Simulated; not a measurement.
# Te8Ce4, PBE: a self-consistent calculation at fixed positions

Program: an electronic-structure code (development build), plane waves with its own PAW datasets. The cell matches entry 9008336 of the Crystallography Open Database, at 0.964 times its volume per atom.

## Input

Lengths are in Å, energies in eV and positions fractional. Keys for the starting density, mixing and convergence are left out.

```yaml
crystal:
  lattice:
    - [4.46463357, 0.0, 0.0]
    - [0.0, 4.46463357, 0.0]
    - [0.0, 0.0, 18.01657442]
  atoms:
    - { symbol: Te, position: [0.0, 0.0, 0.0], spin: 0.0 }
    - { symbol: Te, position: [0.0, 0.0, 0.5], spin: 0.0 }
    - { symbol: Te, position: [0.5, 0.5, 0.0], spin: 0.0 }
    - { symbol: Te, position: [0.5, 0.5, 0.5], spin: 0.0 }
    - { symbol: Te, position: [0.5, 0.0, 0.3125], spin: 0.0 }
    - { symbol: Te, position: [0.5, 0.0, 0.8125], spin: 0.0 }
    - { symbol: Te, position: [0.0, 0.5, 0.1875], spin: 0.0 }
    - { symbol: Te, position: [0.0, 0.5, 0.6875], spin: 0.0 }
    - { symbol: Ce, position: [0.5, 0.0, 0.13], spin: 1.0 }
    - { symbol: Ce, position: [0.5, 0.0, 0.63], spin: -1.0 }
    - { symbol: Ce, position: [0.0, 0.5, 0.37], spin: 1.0 }
    - { symbol: Ce, position: [0.0, 0.5, 0.87], spin: -1.0 }
kpoints:
  mp_grid: { grid: [4, 4, 1], shift: [0.0, 0.0, 0.5] }
magnetization:
  spin_polarized: true
scf:
  occupations: { method: fermi_dirac }
hamiltonian:
  pseudopotentials: { kind: paw }
  xc: pbe
basis:
  ecutwfc: 420
```

## Result

- Free energy: -82156.8571 eV per cell, -6846.4048 eV per atom (its zero depends on the PAW datasets)
- Energy extrapolated to zero smearing: -82156.4267 eV per cell
- Valence electrons: 176
- k-points at the start of the run: 6
- Spin: collinear
- Total spin moment of the cell: about 0.0 μB

Electrons near each atom are the smooth valence density's integral over a sphere (radii in Å: Te 1.40, Ce 1.40). The spheres may overlap, only waves up to 11 Å⁻¹ are summed, and the values aren't ionic charges. The spin moments are the program's own, from other spheres that don't overlap.

| Atom | Electrons | Spin moment, μB |
|---|---|---|
| Te 1 | 14.16 | 0.00 |
| Te 2 | 14.16 | 0.00 |
| Te 3 | 14.16 | 0.00 |
| Te 4 | 14.16 | 0.00 |
| Te 5 | 14.17 | -0.03 |
| Te 6 | 14.17 | 0.03 |
| Te 7 | 14.17 | -0.03 |
| Te 8 | 14.17 | 0.03 |
| Ce 9 | 9.30 | 0.84 |
| Ce 10 | 9.30 | -0.84 |
| Ce 11 | 9.30 | 0.84 |
| Ce 12 | 9.30 | -0.84 |

Long-wave Fourier components of the smooth valence density, as its integral over the cell times exp(-iG·r), in electrons:

| h k l | d, Å | Re | Im |
|---|---|---|---|
| 0 0 2 | 9.008 | 14.7 | 0.00 |
| 0 0 4 | 4.504 | 19.4 | 0.00 |
| 0 1 2 | 4.000 | 0.00 | 6.16 |
| 0 1 -2 | 4.000 | 0.00 | -6.16 |
| 1 0 2 | 4.000 | 0.00 | -6.16 |
| 1 0 -2 | 4.000 | 0.00 | 6.16 |
| 0 1 4 | 3.171 | 0.00 | -37.2 |
| 0 1 -4 | 3.171 | 0.00 | 37.2 |
| 1 0 4 | 3.171 | 0.00 | 37.2 |
| 1 0 -4 | 3.171 | 0.00 | -37.2 |
| 1 1 0 | 3.157 | -19.9 | 0.00 |
| 1 -1 0 | 3.157 | -19.9 | 0.00 |
| 0 0 6 | 3.003 | 67.2 | 0.00 |
| 1 1 2 | 2.979 | 64.9 | 0.00 |

This state isn't known to be the ground state. An open f shell has many self-consistent states, and a run often ends in a higher one.
